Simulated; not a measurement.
# Cs2YCl6Na, PBEsol: a self-consistent calculation at fixed positions

Program: an electronic-structure code (development build), plane waves with its own PAW datasets. The cell is strained, with displaced atoms. It was generated, and needn't be a real material.

## Input

Lengths are in Å, energies in eV and positions fractional. Keys for the starting density, mixing and convergence are left out.

```yaml
crystal:
  lattice:
    - [0.058487, 5.221268, 5.275119]
    - [5.353558, 0.027837, 5.305769]
    - [5.336433, 5.234793, 0.044963]
  atoms:
    - { symbol: Cs, position: [0.237946, 0.26294, 0.250841] }
    - { symbol: Cs, position: [0.74488, 0.763892, 0.752643] }
    - { symbol: "Y", position: [0.014703, 0.98802, 0.997585] }
    - { symbol: Cl, position: [0.764065, 0.224078, 0.254113] }
    - { symbol: Cl, position: [0.246915, 0.756163, 0.251328] }
    - { symbol: Cl, position: [0.235112, 0.753155, 0.745938] }
    - { symbol: Cl, position: [0.751713, 0.246422, 0.76196] }
    - { symbol: Cl, position: [0.240447, 0.260989, 0.751808] }
    - { symbol: Cl, position: [0.752016, 0.741316, 0.249935] }
    - { symbol: Na, position: [0.494337, 0.50458, 0.499504] }
kpoints:
  mp_grid: { grid: [3, 3, 3], shift: [0.5, 0.0, 0.5] }
magnetization:
  spin_polarized: false
scf:
  occupations: { method: fermi_dirac }
  lower_state_search: "off"
hamiltonian:
  pseudopotentials: { kind: paw }
  xc: pbesol
basis:
  ecutwfc: 420
```

## Result

- Free energy: -22828.7487 eV per cell, -2282.8749 eV per atom (its zero depends on the PAW datasets)
- Energy extrapolated to zero smearing: -22828.7487 eV per cell
- Valence electrons: 80
- k-points at the start of the run: 14
- Spin: not polarised

Electrons near each atom are the smooth valence density's integral over a sphere (radii in Å: Cs 1.40, Y 1.40, Cl 1.28, Na 1.40). The spheres may overlap, only waves up to 11 Å⁻¹ are summed, and the values aren't ionic charges.

| Atom | Electrons |
|---|---|
| Cs 1 | 6.67 |
| Cs 2 | 6.67 |
| Y 3 | 8.89 |
| Cl 4 | 6.23 |
| Cl 5 | 6.26 |
| Cl 6 | 6.24 |
| Cl 7 | 6.24 |
| Cl 8 | 6.23 |
| Cl 9 | 6.23 |
| Na 10 | 8.40 |

Long-wave Fourier components of the smooth valence density, as its integral over the cell times exp(-iG·r), in electrons:

| h k l | d, Å | Re | Im |
|---|---|---|---|
| 1 1 1 | 6.130 | -0.27 | -0.10 |
| 0 1 0 | 6.087 | 1.34 | 0.92 |
| 0 0 1 | 6.061 | 0.82 | 0.08 |
| 1 0 0 | 6.041 | 2.55 | -0.99 |
| 0 1 1 | 5.315 | 15.3 | 0.14 |
| 1 1 0 | 5.268 | 15.2 | 0.90 |
| 1 0 1 | 5.214 | 15.2 | -0.17 |
| 1 2 1 | 3.768 | 13.2 | -2.62 |
| 1 1 2 | 3.737 | 13.1 | -0.10 |
| 1 0 -1 | 3.715 | 13.0 | 0.23 |
| 2 1 1 | 3.711 | 12.9 | 0.58 |
| 1 -1 0 | 3.708 | 12.9 | 1.35 |
| 0 1 -1 | 3.701 | 12.9 | -0.11 |
| 1 2 2 | 3.217 | -1.91 | 0.48 |

This state isn't known to be the ground state.
